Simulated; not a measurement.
# Sc10Pb6, a composed functional: a self-consistent calculation at fixed positions

Program: an electronic-structure code (development build), plane waves with its own PAW datasets. The cell is strained, with displaced atoms. It was generated, and needn't be a real material.

## Input

Lengths are in Å, energies in eV and positions fractional. Keys for the starting density, mixing and convergence are left out.

```yaml
crystal:
  lattice:
    - [8.517012, 0.060671, -0.181216]
    - [-4.205964, 7.418613, 0.019783]
    - [-0.131797, -0.059479, 5.987548]
  atoms:
    - { symbol: Sc, position: [0.341242, 0.678641, 0.009944] }
    - { symbol: Sc, position: [0.666894, 0.335172, 0.473409] }
    - { symbol: Sc, position: [0.644574, 0.350459, 0.018098] }
    - { symbol: Sc, position: [0.292722, 0.667555, 0.44649] }
    - { symbol: Pb, position: [0.606868, 0.024987, 0.225126] }
    - { symbol: Pb, position: [0.56676, 0.589344, 0.782744] }
    - { symbol: Pb, position: [0.009709, 0.579593, 0.25196] }
    - { symbol: Pb, position: [0.396233, 0.982673, 0.741687] }
    - { symbol: Pb, position: [0.405678, 0.380535, 0.282144] }
    - { symbol: Pb, position: [0.997721, 0.399252, 0.788205] }
    - { symbol: Sc, position: [0.240144, 0.025979, 0.286938] }
    - { symbol: Sc, position: [0.243621, 0.236309, 0.667089] }
    - { symbol: Sc, position: [0.023643, 0.258682, 0.286839] }
    - { symbol: Sc, position: [0.721605, 0.9972, 0.738129] }
    - { symbol: Sc, position: [0.736039, 0.730912, 0.242677] }
    - { symbol: Sc, position: [0.02007, 0.771666, 0.74549] }
kpoints:
  mp_grid: { grid: [3, 3, 3], shift: [0.5, 0.5, 0.5] }
magnetization:
  spin_polarized: false
scf:
  occupations: { method: fermi_dirac }
  lower_state_search: "off"
hamiltonian:
  pseudopotentials: { kind: paw }
  xc: { exchange: b88, correlation: lda }
basis:
  ecutwfc: 420
```

## Result

- Free energy: -93912.6427 eV per cell, -5869.5402 eV per atom (its zero depends on the PAW datasets)
- Energy extrapolated to zero smearing: -93912.3721 eV per cell
- Valence electrons: 194
- k-points at the start of the run: 14
- Spin: not polarised

Electrons near each atom are the smooth valence density's integral over a sphere (radii in Å: Sc 1.40, Pb 1.40). The spheres may overlap, only waves up to 11 Å⁻¹ are summed, and the values aren't ionic charges.

| Atom | Electrons |
|---|---|
| Sc 1 | 9.74 |
| Sc 2 | 9.74 |
| Sc 3 | 9.74 |
| Sc 4 | 9.88 |
| Pb 5 | 12.36 |
| Pb 6 | 12.37 |
| Pb 7 | 12.51 |
| Pb 8 | 12.44 |
| Pb 9 | 12.57 |
| Pb 10 | 12.30 |
| Sc 11 | 9.59 |
| Sc 12 | 9.62 |
| Sc 13 | 9.57 |
| Sc 14 | 9.49 |
| Sc 15 | 9.44 |
| Sc 16 | 9.43 |

Long-wave Fourier components of the smooth valence density, as its integral over the cell times exp(-iG·r), in electrons:

| h k l | d, Å | Re | Im |
|---|---|---|---|
| 0 1 0 | 7.447 | -15.9 | -4.44 |
| 1 0 0 | 7.433 | -17.6 | -6.67 |
| 1 -1 0 | 7.346 | -16.6 | -1.94 |
| 0 0 1 | 5.983 | -5.02 | -7.29 |
| 1 0 -1 | 4.771 | -4.64 | 9.69 |
| 0 1 -1 | 4.708 | 1.26 | 2.03 |
| 1 -1 -1 | 4.704 | -1.86 | 4.29 |
| 0 1 1 | 4.621 | -10.1 | 14.8 |
| 1 -1 1 | 4.577 | -6.44 | 3.22 |
| 1 0 1 | 4.557 | -4.51 | 9.94 |
| 1 1 0 | 4.314 | -8.51 | -0.65 |
| 1 -2 0 | 4.263 | -5.94 | 4.97 |
| 2 -1 0 | 4.255 | -13.0 | 2.37 |
| 0 2 0 | 3.724 | 1.07 | 0.06 |

This state isn't known to be the ground state.
